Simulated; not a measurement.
# Ru4Al2Nb2, r2SCAN: a self-consistent calculation at fixed positions

Program: an electronic-structure code (development build), plane waves with its own PAW datasets. The cell is strained, with displaced atoms. It was generated, and needn't be a real material.

## Input

Lengths are in Å, energies in eV and positions fractional. Keys for the starting density, mixing and convergence are left out.

```yaml
crystal:
  lattice:
    - [-2.961437, 0.012981, 3.000324]
    - [3.018189, -0.00297, 3.057076]
    - [-0.015952, 5.973753, 0.010011]
  atoms:
    - { symbol: Ru, position: [0.03845, 0.488823, 0.243976] }
    - { symbol: Ru, position: [0.522371, 0.00602, 0.763726] }
    - { symbol: Ru, position: [0.982617, 0.504409, 0.717734] }
    - { symbol: Ru, position: [0.493886, 0.007551, 0.24802] }
    - { symbol: Al, position: [0.964959, 0.000342, 0.010969] }
    - { symbol: Al, position: [0.483598, 0.500285, 0.49909] }
    - { symbol: Nb, position: [0.026916, 0.001185, 0.496934] }
    - { symbol: Nb, position: [0.496998, 0.515369, 0.992202] }
kpoints:
  mp_grid: { grid: [4, 4, 3], shift: [0.0, 0.5, 0.0] }
magnetization:
  spin_polarized: false
scf:
  occupations: { method: fermi_dirac }
  lower_state_search: "off"
hamiltonian:
  pseudopotentials: { kind: paw }
  xc: r2scan
basis:
  ecutwfc: 500
```

## Result

- Free energy: -33775.0142 eV per cell, -4221.8768 eV per atom (its zero depends on the PAW datasets)
- Energy extrapolated to zero smearing: -33774.9988 eV per cell
- Valence electrons: 96
- k-points at the start of the run: 24
- Spin: not polarised

Electrons near each atom are the smooth valence density's integral over a sphere (radii in Å: Ru 1.40, Al 1.40, Nb 1.40). The spheres may overlap, only waves up to 11 Å⁻¹ are summed, and the values aren't ionic charges.

| Atom | Electrons |
|---|---|
| Ru 1 | 15.67 |
| Ru 2 | 15.64 |
| Ru 3 | 15.65 |
| Ru 4 | 15.66 |
| Al 5 | 2.84 |
| Al 6 | 2.87 |
| Nb 7 | 11.84 |
| Nb 8 | 11.80 |

Long-wave Fourier components of the smooth valence density, as the integral over the cell of the density times exp(-iG·r), in electrons:

| h k l | d, Å | Re | Im |
|---|---|---|---|
| 0 0 1 | 5.974 | -0.93 | -0.16 |
| 0 1 0 | 4.296 | 0.05 | -0.77 |
| 1 0 0 | 4.215 | -0.46 | -1.90 |
| 0 1 -1 | 3.490 | -9.75 | 1.12 |
| 0 1 1 | 3.485 | -12.2 | 0.25 |
| 1 0 1 | 3.454 | -22.4 | 0.86 |
| 1 0 -1 | 3.434 | -10.8 | 1.67 |
| 1 1 0 | 3.028 | -24.1 | 1.19 |
| 1 -1 0 | 2.989 | -23.6 | 1.73 |
| 0 0 2 | 2.987 | -23.2 | -2.29 |
| 1 1 1 | 2.705 | 1.37 | 1.36 |
| 1 1 -1 | 2.697 | -0.10 | 0.58 |
| 1 -1 1 | 2.679 | 2.74 | 2.11 |
| 1 -1 -1 | 2.668 | -1.56 | 2.06 |

This state isn't known to be the ground state.
